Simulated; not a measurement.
# O6PtNa2H6Zn, r2SCAN: a self-consistent calculation at fixed positions

Program: an electronic-structure code (development build), plane waves with its own PAW datasets. The cell is a crystal's, with a point defect. It was generated, and needn't be a real material.

## Input

Lengths are in Å, energies in eV and positions fractional. Keys for the starting density, mixing and convergence are left out.

```yaml
crystal:
  lattice:
    - [3.099384, 5.344226, -0.146924]
    - [-3.091025, 5.339401, -0.043702]
    - [-0.084174, -0.089749, 4.936155]
  atoms:
    - { symbol: O, position: [0.297727, 0.728095, 0.253268] }
    - { symbol: O, position: [0.991268, 0.286371, 0.252587] }
    - { symbol: O, position: [0.725121, 0.981915, 0.240124] }
    - { symbol: O, position: [0.713215, 0.266521, 0.737841] }
    - { symbol: O, position: [0.012728, 0.709986, 0.747534] }
    - { symbol: O, position: [0.274008, 0.025168, 0.747826] }
    - { symbol: Pt, position: [0.990848, 0.002126, 0.007973] }
    - { symbol: Na, position: [0.33444, 0.330671, 0.006694] }
    - { symbol: Na, position: [0.665932, 0.673838, 0.989406] }
    - { symbol: H, position: [0.340977, 0.80926, 0.395983] }
    - { symbol: H, position: [0.849731, 0.352909, 0.411574] }
    - { symbol: H, position: [0.807144, 0.850175, 0.421811] }
    - { symbol: H, position: [0.655822, 0.183353, 0.594772] }
    - { symbol: H, position: [0.151629, 0.650923, 0.57283] }
    - { symbol: H, position: [0.194204, 0.146142, 0.612647] }
    - { symbol: Zn, position: [0.001485, 0.950473, 0.506733] }
kpoints:
  mp_grid: { grid: [4, 4, 4], shift: [0.5, 0.0, 0.0] }
magnetization:
  spin_polarized: false
scf:
  occupations: { method: fermi_dirac }
  lower_state_search: "off"
hamiltonian:
  pseudopotentials: { kind: paw }
  xc: r2scan
basis:
  ecutwfc: 500
```

## Result

- Free energy: -22342.2857 eV per cell, -1396.3929 eV per atom (its zero depends on the PAW datasets)
- Energy extrapolated to zero smearing: -22342.1841 eV per cell
- Valence electrons: 90
- k-points at the start of the run: 32
- Spin: not polarised

Electrons near each atom are the smooth valence density's integral over a sphere (radii in Å: O 0.95, Pt 1.40, Na 1.40, H 0.66, Zn 1.40). The spheres may overlap, only waves up to 11 Å⁻¹ are summed, and the values aren't ionic charges.

| Atom | Electrons |
|---|---|
| O 1 | 5.85 |
| O 2 | 5.70 |
| O 3 | 5.74 |
| O 4 | 5.79 |
| O 5 | 5.73 |
| O 6 | 5.86 |
| Pt 7 | 17.23 |
| Na 8 | 8.23 |
| Na 9 | 8.23 |
| H 10 | 1.09 |
| H 11 | 0.76 |
| H 12 | 0.79 |
| H 13 | 0.96 |
| H 14 | 0.74 |
| H 15 | 1.18 |
| Zn 16 | 12.32 |

Long-wave Fourier components of the smooth valence density, as its integral over the cell times exp(-iG·r), in electrons:

| h k l | d, Å | Re | Im |
|---|---|---|---|
| 1 0 0 | 5.355 | 24.5 | 0.68 |
| 0 1 0 | 5.352 | 25.2 | 2.78 |
| 1 1 0 | 5.339 | 23.1 | 3.70 |
| 0 0 1 | 4.932 | 15.8 | -0.09 |
| 1 0 -1 | 3.716 | -5.25 | 0.87 |
| 1 1 -1 | 3.689 | -2.85 | -1.26 |
| 0 1 1 | 3.647 | -1.46 | -2.79 |
| 0 1 -1 | 3.607 | -4.47 | -2.54 |
| 1 1 1 | 3.559 | -6.21 | -2.46 |
| 1 0 1 | 3.545 | -3.57 | 0.84 |
| 1 -1 0 | 3.094 | 20.1 | -1.31 |
| 2 1 0 | 3.086 | 18.6 | 3.65 |
| 1 2 0 | 3.084 | 18.5 | 4.99 |
| 2 0 0 | 2.678 | 3.16 | 1.24 |

This state isn't known to be the ground state.
